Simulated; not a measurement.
# Nd2Cu2Si2, PBE: a self-consistent calculation at fixed positions

Program: an electronic-structure code (development build), plane waves with its own PAW datasets. The cell matches entry 1542215 of the Crystallography Open Database, at 1.050 times its volume per atom.

## Input

Lengths are in Å, energies in eV and positions fractional. Keys for the starting density, mixing and convergence are left out.

```yaml
crystal:
  lattice:
    - [4.27885, 0.0, 0.0]
    - [-2.139425, 3.705596, 0.0]
    - [0.0, 0.0, 7.949921]
  atoms:
    - { symbol: Nd, position: [0.0, 0.0, 0.0] }
    - { symbol: Nd, position: [0.0, 0.0, 0.5] }
    - { symbol: Cu, position: [0.3333, 0.6667, 0.25] }
    - { symbol: Cu, position: [0.6666, 0.3333, 0.75] }
    - { symbol: Si, position: [0.3333, 0.6667, 0.75] }
    - { symbol: Si, position: [0.6666, 0.3333, 0.25] }
kpoints:
  mp_grid: { grid: [5, 5, 3], shift: [0.0, 0.0, 0.0] }
magnetization:
  spin_polarized: false
scf:
  occupations: { method: fermi_dirac }
  lower_state_search: "off"
hamiltonian:
  pseudopotentials: { kind: paw }
  xc: pbe
basis:
  ecutwfc: 420
```

## Result

- Free energy: -29184.2060 eV per cell, -4864.0343 eV per atom (its zero depends on the PAW datasets)
- Energy extrapolated to zero smearing: -29183.5721 eV per cell
- Valence electrons: 74
- k-points at the start of the run: 18
- Spin: not polarised

Electrons near each atom are the smooth valence density's integral over a sphere (radii in Å: Nd 1.40, Cu 1.40, Si 1.40). The spheres may overlap, only waves up to 11 Å⁻¹ are summed, and the values aren't ionic charges.

| Atom | Electrons |
|---|---|
| Nd 1 | 11.50 |
| Nd 2 | 11.50 |
| Cu 3 | 18.58 |
| Cu 4 | 18.58 |
| Si 5 | 3.35 |
| Si 6 | 3.35 |

Long-wave Fourier components of the smooth valence density, as its integral over the cell times exp(-iG·r), in electrons:

| h k l | d, Å | Re | Im |
|---|---|---|---|
| 0 0 2 | 3.975 | -18.8 | 0.00 |
| 0 1 0 | 3.706 | -1.22 | 0.00 |
| 1 0 0 | 3.706 | -1.23 | -0.01 |
| 1 -1 0 | 3.706 | -1.23 | -0.01 |
| 0 1 1 | 3.359 | 23.9 | 0.00 |
| 0 1 -1 | 3.359 | -23.9 | 0.00 |
| 1 0 1 | 3.359 | -23.9 | -0.01 |
| 1 0 -1 | 3.359 | 23.9 | 0.01 |
| 1 -1 1 | 3.359 | 23.9 | 0.01 |
| 1 -1 -1 | 3.359 | -23.9 | -0.01 |
| 0 1 2 | 2.711 | 25.9 | 0.00 |
| 0 1 -2 | 2.711 | 25.9 | 0.00 |
| 1 0 2 | 2.711 | 25.9 | 0.00 |
| 1 0 -2 | 2.711 | 25.9 | 0.00 |

This state isn't known to be the ground state.
